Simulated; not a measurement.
# Tm2Ge4Cu2, PBE: a self-consistent calculation at fixed positions

Program: an electronic-structure code (development build), plane waves with its own PAW datasets. The cell is a known structure type with other elements put in, then strained and with its atoms displaced. It was generated, and needn't be a real material.

## Input

Lengths are in Å, energies in eV and positions fractional. Keys for the starting density, mixing and convergence are left out.

```yaml
crystal:
  lattice:
    - [3.639363, -0.001168, -0.020126]
    - [-0.001168, 3.610324, 0.011416]
    - [-0.051063, 0.028963, 9.137468]
  atoms:
    - { symbol: Tm, position: [0.249987, 0.248412, 0.24108] }
    - { symbol: Tm, position: [0.704854, 0.7573, 0.767393] }
    - { symbol: Ge, position: [0.745464, 0.24408, 0.008906] }
    - { symbol: Ge, position: [0.234508, 0.706807, 0.007172] }
    - { symbol: Ge, position: [0.737709, 0.744767, 0.330726] }
    - { symbol: Ge, position: [0.274094, 0.244402, 0.680424] }
    - { symbol: Cu, position: [0.734153, 0.247492, 0.493676] }
    - { symbol: Cu, position: [0.224171, 0.741531, 0.478267] }
kpoints:
  mp_grid: { grid: [5, 5, 2], shift: [0.5, 0.0, 0.0] }
magnetization:
  spin_polarized: false
scf:
  occupations: { method: fermi_dirac }
  lower_state_search: "off"
hamiltonian:
  pseudopotentials: { kind: paw }
  xc: pbe
basis:
  ecutwfc: 420
```

## Result

- Free energy: -56252.8318 eV per cell, -7031.6040 eV per atom (its zero depends on the PAW datasets)
- Energy extrapolated to zero smearing: -56252.5202 eV per cell
- Valence electrons: 140
- k-points at the start of the run: 26
- Spin: not polarised

Electrons near each atom are the smooth valence density's integral over a sphere (radii in Å: Tm 1.40, Ge 1.40, Cu 1.40). The spheres may overlap, only waves up to 11 Å⁻¹ are summed, and the values aren't ionic charges.

| Atom | Electrons |
|---|---|
| Tm 1 | 21.31 |
| Tm 2 | 21.31 |
| Ge 3 | 13.23 |
| Ge 4 | 13.25 |
| Ge 5 | 13.63 |
| Ge 6 | 13.34 |
| Cu 7 | 19.10 |
| Cu 8 | 19.19 |

Long-wave Fourier components of the smooth valence density, as the integral over the cell of the density times exp(-iG·r), in electrons:

| h k l | d, Å | Re | Im |
|---|---|---|---|
| 0 0 1 | 9.137 | -18.4 | -4.26 |
| 0 0 2 | 4.569 | 4.67 | 6.48 |
| 1 0 0 | 3.639 | -5.66 | -0.44 |
| 0 1 0 | 3.610 | -2.06 | -0.42 |
| 1 0 -1 | 3.394 | 16.3 | 5.67 |
| 1 0 1 | 3.368 | -15.6 | -5.81 |
| 0 1 1 | 3.365 | -15.5 | 1.47 |
| 0 1 -1 | 3.350 | 12.0 | -1.42 |
| 0 0 3 | 3.046 | 2.71 | -12.0 |
| 1 0 -2 | 2.862 | 24.1 | 2.49 |
| 0 1 2 | 2.841 | -26.7 | 0.16 |
| 1 0 2 | 2.831 | -10.1 | 2.51 |
| 0 1 -2 | 2.824 | 19.5 | 0.89 |
| 1 -1 0 | 2.564 | 0.82 | 2.22 |

This state isn't known to be the ground state. Spin polarisation was switched off, and a magnetic state may lie much lower.
